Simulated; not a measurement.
# Ba3Fe2O8, r2SCAN: a self-consistent calculation at fixed positions

Program: an electronic-structure code (development build), plane waves with its own PAW datasets. The cell is a known structure type with other elements put in, at an estimated volume. It was generated, and needn't be a real material.

## Input

Lengths are in Å, energies in eV and positions fractional. Keys for the starting density, mixing and convergence are left out.

```yaml
crystal:
  lattice:
    - [5.6622167, 0.0, 0.0]
    - [-2.83110835, 4.90362753, 0.0]
    - [-2.83110835, 1.63454251, 7.02669818]
  atoms:
    - { symbol: Ba, position: [0.0, 0.0, 0.0] }
    - { symbol: Ba, position: [0.20592, 0.79408, 0.61776] }
    - { symbol: Ba, position: [0.79408, 0.20592, 0.38224] }
    - { symbol: Fe, position: [0.40704, 0.59296, 0.22112] }
    - { symbol: Fe, position: [0.59296, 0.40704, 0.77888] }
    - { symbol: O, position: [0.72703, 0.27297, 0.69613] }
    - { symbol: O, position: [0.72703, 0.75793, 0.69613] }
    - { symbol: O, position: [0.24207, 0.27297, 0.69613] }
    - { symbol: O, position: [0.27297, 0.72703, 0.30387] }
    - { symbol: O, position: [0.75793, 0.72703, 0.30387] }
    - { symbol: O, position: [0.27297, 0.24207, 0.30387] }
    - { symbol: O, position: [0.32872, 0.67128, 0.98616] }
    - { symbol: O, position: [0.67128, 0.32872, 0.01384] }
kpoints:
  mp_grid: { grid: [4, 4, 3], shift: [0.0, 0.0, 0.5] }
magnetization:
  spin_polarized: false
scf:
  occupations: { method: fermi_dirac }
  lower_state_search: "off"
hamiltonian:
  pseudopotentials: { kind: paw }
  xc: r2scan
basis:
  ecutwfc: 500
```

## Result

- Free energy: -31420.8555 eV per cell, -2416.9889 eV per atom (its zero depends on the PAW datasets)
- Energy extrapolated to zero smearing: -31420.6709 eV per cell
- Valence electrons: 110
- k-points at the start of the run: 17
- Spin: not polarised

Electrons near each atom are the smooth valence density's integral over a sphere (radii in Å: Ba 1.40, Fe 1.40, O 0.95). The spheres may overlap, only waves up to 11 Å⁻¹ are summed, and the values aren't ionic charges.

| Atom | Electrons |
|---|---|
| Ba 1 | 7.36 |
| Ba 2 | 7.38 |
| Ba 3 | 7.38 |
| Fe 4 | 18.53 |
| Fe 5 | 18.53 |
| O 6 | 5.71 |
| O 7 | 5.71 |
| O 8 | 5.71 |
| O 9 | 5.71 |
| O 10 | 5.71 |
| O 11 | 5.71 |
| O 12 | 5.70 |
| O 13 | 5.70 |

Long-wave Fourier components of the smooth valence density, as its integral over the cell times exp(-iG·r), in electrons:

| h k l | d, Å | Re | Im |
|---|---|---|---|
| 0 0 1 | 7.027 | 1.53 | 0.00 |
| 0 1 0 | 4.776 | -20.7 | 0.00 |
| 1 0 0 | 4.776 | -20.7 | 0.00 |
| 1 -1 -1 | 4.776 | -20.7 | 0.00 |
| 1 0 -1 | 4.446 | 11.2 | 0.00 |
| 0 1 1 | 4.446 | 11.2 | 0.00 |
| 1 -1 0 | 4.446 | 11.2 | 0.00 |
| 0 1 -1 | 3.590 | -20.6 | 0.00 |
| 1 -1 -2 | 3.590 | -20.6 | 0.00 |
| 1 0 1 | 3.590 | -20.6 | 0.00 |
| 0 0 2 | 3.513 | -30.7 | 0.00 |
| 0 1 2 | 3.197 | 24.1 | 0.00 |
| 1 0 -2 | 3.197 | 24.1 | 0.00 |
| 1 -1 1 | 3.197 | 24.1 | 0.00 |

This state isn't known to be the ground state.
